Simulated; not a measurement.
# BaIr2Si2, PBE: a self-consistent calculation at fixed positions

Program: an electronic-structure code (development build), plane waves with its own PAW datasets. The cell is a known structure type with other elements put in, then strained and with its atoms displaced. It was generated, and needn't be a real material.

## Input

Lengths are in Å, energies in eV and positions fractional. Keys for the starting density, mixing and convergence are left out.

```yaml
crystal:
  lattice:
    - [0.034236, 4.131085, -0.01786]
    - [4.17804, 0.034236, 0.00921]
    - [2.094377, 2.105466, -5.372556]
  atoms:
    - { symbol: Ba, position: [0.986198, 0.021677, 0.99758] }
    - { symbol: Ir, position: [0.755464, 0.220489, 0.496891] }
    - { symbol: Ir, position: [0.229467, 0.741516, 0.498109] }
    - { symbol: Si, position: [0.3875, 0.383433, 0.254095] }
    - { symbol: Si, position: [0.619729, 0.627649, 0.746954] }
kpoints:
  mp_grid: { grid: [5, 5, 4], shift: [0.0, 0.0, 0.5] }
magnetization:
  spin_polarized: false
scf:
  occupations: { method: gaussian, width: 0.013 }
  lower_state_search: "off"
hamiltonian:
  pseudopotentials: { kind: paw }
  xc: pbe
basis:
  ecutwfc: 420
```

## Result

- Free energy: -31095.0905 eV per cell, -6219.0181 eV per atom (its zero depends on the PAW datasets)
- Energy extrapolated to zero smearing: -31095.0905 eV per cell
- Valence electrons: 52
- k-points at the start of the run: 50
- Spin: not polarised

Electrons near each atom are the smooth valence density's integral over a sphere (radii in Å: Ba 1.40, Ir 1.40, Si 1.40). The spheres may overlap, only waves up to 11 Å⁻¹ are summed, and the values aren't ionic charges.

| Atom | Electrons |
|---|---|
| Ba 1 | 7.52 |
| Ir 2 | 16.12 |
| Ir 3 | 16.12 |
| Si 4 | 3.77 |
| Si 5 | 3.75 |

Long-wave Fourier components of the smooth valence density, as its integral over the cell times exp(-iG·r), in electrons:

| h k l | d, Å | Re | Im |
|---|---|---|---|
| 0 0 1 | 5.368 | -21.8 | -0.34 |
| 0 1 0 | 3.899 | 4.00 | -0.42 |
| 0 1 1 | 3.887 | 0.86 | -0.77 |
| 1 0 1 | 3.866 | 0.77 | 0.46 |
| 1 0 0 | 3.844 | 4.29 | 0.60 |
| 1 1 1 | 2.962 | -13.9 | -3.86 |
| 1 -1 0 | 2.913 | -13.9 | 2.12 |
| 0 1 -1 | 2.724 | 2.76 | -0.58 |
| 1 0 2 | 2.716 | 5.27 | 0.39 |
| 0 1 2 | 2.712 | 5.20 | -0.15 |
| 1 0 -1 | 2.693 | 2.22 | 0.12 |
| 0 0 2 | 2.684 | 18.6 | 0.64 |
| 1 1 2 | 2.596 | 18.9 | 3.34 |
| 1 1 0 | 2.590 | 19.2 | 2.71 |

This state isn't known to be the ground state.
